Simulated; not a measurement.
# Zn5Y, a composed functional: a self-consistent calculation at fixed positions

Program: an electronic-structure code (development build), plane waves with its own PAW datasets. The cell is a known structure type with other elements put in, at an estimated volume, with no exact symmetry. It was generated, and needn't be a real material.

## Input

Lengths are in Å, energies in eV and positions fractional. Keys for the starting density, mixing and convergence are left out.

```yaml
crystal:
  lattice:
    - [2.67490292, 4.56240657, -0.0235587]
    - [-2.63371322, 4.53862573, 0.07774551]
    - [-0.08561542, 0.0264395, 4.36492936]
  atoms:
    - { symbol: Zn, position: [0.561695, 0.487099, 0.549015] }
    - { symbol: Zn, position: [0.554855, 0.93417, 0.471643] }
    - { symbol: Zn, position: [0.922083, 0.481406, 0.473114] }
    - { symbol: Zn, position: [0.266703, 0.343597, 0.914643] }
    - { symbol: Zn, position: [0.721607, 0.660013, 0.035252] }
    - { symbol: "Y", position: [0.005332, 0.929774, 0.969881] }
kpoints:
  mp_grid: { grid: [4, 4, 4], shift: [0.5, 0.5, 0.5] }
magnetization:
  spin_polarized: false
scf:
  occupations: { method: fermi_dirac, width: 0.0765 }
  lower_state_search: "off"
hamiltonian:
  pseudopotentials: { kind: paw }
  xc:
    exchange: { pbe: { weight: 1.0, kappa: 0.844, mu: 0.2059 } }
    correlation: pbe
basis:
  ecutwfc: 420
```

## Result

- Free energy: -20406.0153 eV per cell, -3401.0025 eV per atom (its zero depends on the PAW datasets)
- Energy extrapolated to zero smearing: -20405.9947 eV per cell
- Valence electrons: 71
- k-points at the start of the run: 32
- Spin: not polarised

Electrons near each atom are the smooth valence density's integral over a sphere (radii in Å: Zn 1.40, Y 1.40). The spheres may overlap, only waves up to 11 Å⁻¹ are summed, and the values aren't ionic charges.

| Atom | Electrons |
|---|---|
| Zn 1 | 11.85 |
| Zn 2 | 11.57 |
| Zn 3 | 12.21 |
| Zn 4 | 11.37 |
| Zn 5 | 11.81 |
| Y 6 | 8.90 |

Long-wave Fourier components of the smooth valence density, as its integral over the cell times exp(-iG·r), in electrons:

| h k l | d, Å | Re | Im |
|---|---|---|---|
| 1 0 0 | 4.602 | -5.19 | 11.7 |
| 0 1 0 | 4.565 | -15.0 | 5.46 |
| 1 1 0 | 4.550 | -17.0 | -6.82 |
| 0 0 1 | 4.362 | -3.65 | 3.88 |
| 0 1 1 | 3.218 | 10.8 | -1.54 |
| 1 0 -1 | 3.210 | 4.80 | -8.07 |
| 1 1 1 | 3.168 | -4.07 | 13.5 |
| 1 1 -1 | 3.130 | 5.25 | 4.98 |
| 1 0 1 | 3.123 | 17.7 | -10.6 |
| 0 1 -1 | 3.093 | -0.48 | 4.52 |
| 1 -1 0 | 2.653 | 12.1 | -2.34 |
| 2 1 0 | 2.644 | 13.9 | -1.72 |
| 1 2 0 | 2.623 | 9.15 | 6.66 |
| 1 -1 -1 | 2.307 | 21.1 | -6.88 |

This state isn't known to be the ground state.
